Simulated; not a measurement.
# O6Cr4K2B2, r2SCAN: a self-consistent calculation at fixed positions

Program: an electronic-structure code (development build), plane waves with its own PAW datasets. The cell is a known structure type with other elements put in, at an estimated volume. It was generated, and needn't be a real material.

## Input

Lengths are in Å, energies in eV and positions fractional. Keys for the starting density, mixing and convergence are left out.

```yaml
crystal:
  lattice:
    - [5.712207, 0.0, 0.0]
    - [0.0, 5.298854, 0.0]
    - [0.0, 0.0, 5.266694]
  atoms:
    - { symbol: O, position: [0.25, 0.75, 0.0428] }
    - { symbol: O, position: [0.75, 0.25, 0.9572] }
    - { symbol: Cr, position: [0.48, 0.75, 0.371] }
    - { symbol: Cr, position: [0.02, 0.75, 0.371] }
    - { symbol: Cr, position: [0.98, 0.25, 0.629] }
    - { symbol: Cr, position: [0.52, 0.25, 0.629] }
    - { symbol: O, position: [0.25, 0.9623, 0.652] }
    - { symbol: O, position: [0.25, 0.5377, 0.652] }
    - { symbol: O, position: [0.75, 0.0377, 0.348] }
    - { symbol: O, position: [0.75, 0.4623, 0.348] }
    - { symbol: K, position: [0.75, 0.75, 0.9177] }
    - { symbol: K, position: [0.25, 0.25, 0.0823] }
    - { symbol: B, position: [0.25, 0.75, 0.7948] }
    - { symbol: B, position: [0.75, 0.25, 0.2052] }
kpoints:
  mp_grid: { grid: [3, 4, 4], shift: [0.0, 0.0, 0.5] }
magnetization:
  spin_polarized: false
scf:
  occupations: { method: fermi_dirac, width: 0.0228 }
  lower_state_search: "off"
hamiltonian:
  pseudopotentials: { kind: paw }
  xc: r2scan
basis:
  ecutwfc: 500
```

## Result

- Free energy: -20331.7816 eV per cell, -1452.2701 eV per atom (its zero depends on the PAW datasets)
- Energy extrapolated to zero smearing: -20331.7679 eV per cell
- Valence electrons: 116
- k-points at the start of the run: 12
- Spin: not polarised

Electrons near each atom are the smooth valence density's integral over a sphere (radii in Å: O 0.95, Cr 1.40, K 1.40, B 1.15). The spheres may overlap, only waves up to 11 Å⁻¹ are summed, and the values aren't ionic charges.

| Atom | Electrons |
|---|---|
| O 1 | 5.97 |
| O 2 | 5.97 |
| Cr 3 | 13.34 |
| Cr 4 | 13.34 |
| Cr 5 | 13.34 |
| Cr 6 | 13.34 |
| O 7 | 5.93 |
| O 8 | 5.93 |
| O 9 | 5.93 |
| O 10 | 5.93 |
| K 11 | 8.04 |
| K 12 | 8.04 |
| B 13 | 5.95 |
| B 14 | 5.95 |

Long-wave Fourier components of the smooth valence density, as its integral over the cell times exp(-iG·r), in electrons:

| h k l | d, Å | Re | Im |
|---|---|---|---|
| 0 0 1 | 5.267 | -21.6 | 0.00 |
| 1 1 0 | 3.885 | 11.5 | 0.00 |
| 1 -1 0 | 3.885 | -11.5 | 0.00 |
| 1 0 1 | 3.872 | 6.91 | 0.00 |
| 1 0 -1 | 3.872 | -6.91 | 0.00 |
| 0 1 1 | 3.735 | 20.8 | 0.00 |
| 0 1 -1 | 3.735 | -20.8 | 0.00 |
| 1 1 1 | 3.126 | -5.34 | 0.00 |
| 1 1 -1 | 3.126 | -5.34 | 0.00 |
| 1 -1 1 | 3.126 | 5.34 | 0.00 |
| 1 -1 -1 | 3.126 | 5.34 | 0.00 |
| 2 0 0 | 2.856 | -2.54 | 0.00 |
| 0 2 0 | 2.649 | -38.9 | 0.00 |
| 0 0 2 | 2.633 | 2.79 | 0.00 |

This state isn't known to be the ground state.
